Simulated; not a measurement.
# K2TeBr6, r2SCAN: a self-consistent calculation at fixed positions

Program: an electronic-structure code (development build), plane waves with its own PAW datasets. The cell is a slab in vacuum. It was generated, and needn't be a real material.

## Input

Lengths are in Å, energies in eV and positions fractional. Keys for the starting density, mixing and convergence are left out.

```yaml
crystal:
  lattice:
    - [7.638815, 0.0, 0.0]
    - [-0.052907, -10.664839, 0.0]
    - [0.0, 0.0, 19.19547111]
  atoms:
    - { symbol: K, position: [0.842451, 0.618829, 0.55317762] }
    - { symbol: K, position: [0.890353, 0.115251, 0.53684879] }
    - { symbol: Te, position: [0.415033, 0.365449, 0.54566595] }
    - { symbol: Br, position: [0.612032, 0.353436, 0.4673597] }
    - { symbol: Br, position: [0.121744, 0.870985, 0.44281278] }
    - { symbol: Br, position: [0.617286, 0.888291, 0.44765271] }
    - { symbol: Br, position: [0.146263, 0.380571, 0.44411511] }
    - { symbol: Br, position: [0.387351, 0.649345, 0.55718722] }
    - { symbol: Br, position: [0.397062, 0.121813, 0.55328734] }
kpoints:
  mp_grid: { grid: [3, 2, 1], shift: [0.0, 0.0, 0.0] }
magnetization:
  spin_polarized: false
scf:
  occupations: { method: fermi_dirac, width: 0.0442 }
  lower_state_search: "off"
hamiltonian:
  pseudopotentials: { kind: paw }
  xc: r2scan
efield:
  axis: 3
  dipole_correction: true
  amplitude: 0.001
basis:
  ecutwfc: 500
```

## Result

- Free energy: -26840.7031 eV per cell, -2982.3003 eV per atom (its zero depends on the PAW datasets)
- Energy extrapolated to zero smearing: -26840.6697 eV per cell
- Valence electrons: 76
- k-points at the start of the run: 4
- Spin: not polarised

Electrons near each atom are the smooth valence density's integral over a sphere (radii in Å: K 1.40, Te 1.40, Br 1.40). The spheres may overlap, only waves up to 11 Å⁻¹ are summed, and the values aren't ionic charges.

| Atom | Electrons |
|---|---|
| K 1 | 7.76 |
| K 2 | 7.77 |
| Te 3 | 14.22 |
| Br 4 | 6.39 |
| Br 5 | 5.90 |
| Br 6 | 5.91 |
| Br 7 | 5.99 |
| Br 8 | 5.98 |
| Br 9 | 6.04 |

Long-wave Fourier components of the smooth valence density, as the integral over the cell of the density times exp(-iG·r), in electrons:

| h k l | d, Å | Re | Im |
|---|---|---|---|
| 0 0 1 | 19.195 | -70.9 | 5.29 |
| 0 1 0 | 10.665 | -7.91 | -10.6 |
| 0 0 2 | 9.598 | 57.1 | -9.86 |
| 0 1 1 | 9.323 | 10.2 | 6.36 |
| 0 1 -1 | 9.323 | 4.75 | 14.4 |
| 1 0 0 | 7.639 | -12.9 | -5.01 |
| 0 1 2 | 7.134 | -11.1 | -2.67 |
| 0 1 -2 | 7.134 | -1.20 | -17.0 |
| 1 0 1 | 7.097 | 12.5 | -0.32 |
| 1 0 -1 | 7.097 | 11.6 | 8.86 |
| 0 0 3 | 6.399 | -38.3 | 13.2 |
| 1 -1 0 | 6.225 | 13.5 | -3.82 |
| 1 1 0 | 6.196 | 2.57 | 13.4 |
| 1 0 2 | 5.977 | -10.4 | 5.59 |

This state isn't known to be the ground state.
